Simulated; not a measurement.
# Sm2Te6, PBE: a self-consistent calculation at fixed positions

Program: an electronic-structure code (development build), plane waves with its own PAW datasets. The cell is strained, with displaced atoms. It was generated, and needn't be a real material.

## Input

Lengths are in Å, energies in eV and positions fractional. Keys for the starting density, mixing and convergence are left out.

```yaml
crystal:
  lattice:
    - [4.317963, 0.042569, 0.080481]
    - [2.032903, -12.820166, 0.108556]
    - [-0.080717, 0.023134, -4.355156]
  atoms:
    - { symbol: Sm, position: [0.162747, 0.663421, 0.730091] }
    - { symbol: Sm, position: [0.830101, 0.340878, 0.228197] }
    - { symbol: Te, position: [0.305504, 0.412176, 0.741472] }
    - { symbol: Te, position: [0.705858, 0.595562, 0.240051] }
    - { symbol: Te, position: [0.441088, 0.140434, 0.238284] }
    - { symbol: Te, position: [0.562546, 0.853554, 0.754019] }
    - { symbol: Te, position: [0.057364, 0.864215, 0.25164] }
    - { symbol: Te, position: [0.918101, 0.15017, 0.759238] }
kpoints:
  mp_grid: { grid: [4, 2, 4], shift: [0.0, 0.5, 0.0] }
magnetization:
  spin_polarized: false
scf:
  occupations: { method: fermi_dirac }
  lower_state_search: "off"
hamiltonian:
  pseudopotentials: { kind: paw }
  xc: pbe
basis:
  ecutwfc: 420
```

## Result

- Free energy: -58367.2508 eV per cell, -7295.9063 eV per atom (its zero depends on the PAW datasets)
- Energy extrapolated to zero smearing: -58366.4489 eV per cell
- Valence electrons: 128
- k-points at the start of the run: 16
- Spin: not polarised

Electrons near each atom are the smooth valence density's integral over a sphere (radii in Å: Sm 1.40, Te 1.40). The spheres may overlap, only waves up to 11 Å⁻¹ are summed, and the values aren't ionic charges.

| Atom | Electrons |
|---|---|
| Sm 1 | 13.67 |
| Sm 2 | 13.66 |
| Te 3 | 14.18 |
| Te 4 | 14.18 |
| Te 5 | 14.04 |
| Te 6 | 14.06 |
| Te 7 | 14.03 |
| Te 8 | 14.06 |

Long-wave Fourier components of the smooth valence density, as its integral over the cell times exp(-iG·r), in electrons:

| h k l | d, Å | Re | Im |
|---|---|---|---|
| 0 1 0 | 12.839 | -3.76 | 0.34 |
| 0 2 0 | 6.420 | -13.1 | 0.09 |
| 0 0 1 | 4.353 | 2.00 | 0.05 |
| 0 3 0 | 4.280 | -16.4 | 0.49 |
| 1 0 0 | 4.269 | 3.33 | 2.43 |
| 1 1 0 | 4.242 | 4.96 | 0.99 |
| 0 1 -1 | 4.136 | 6.71 | -1.56 |
| 0 1 1 | 4.108 | -4.94 | -4.03 |
| 1 -1 0 | 3.884 | -4.76 | -0.14 |
| 1 2 0 | 3.823 | -2.90 | -1.49 |
| 0 2 -1 | 3.622 | 1.46 | 2.23 |
| 0 2 1 | 3.584 | -2.30 | -2.19 |
| 1 -2 0 | 3.337 | -10.6 | -2.39 |
| 1 3 0 | 3.272 | -7.98 | 3.34 |

This state isn't known to be the ground state.
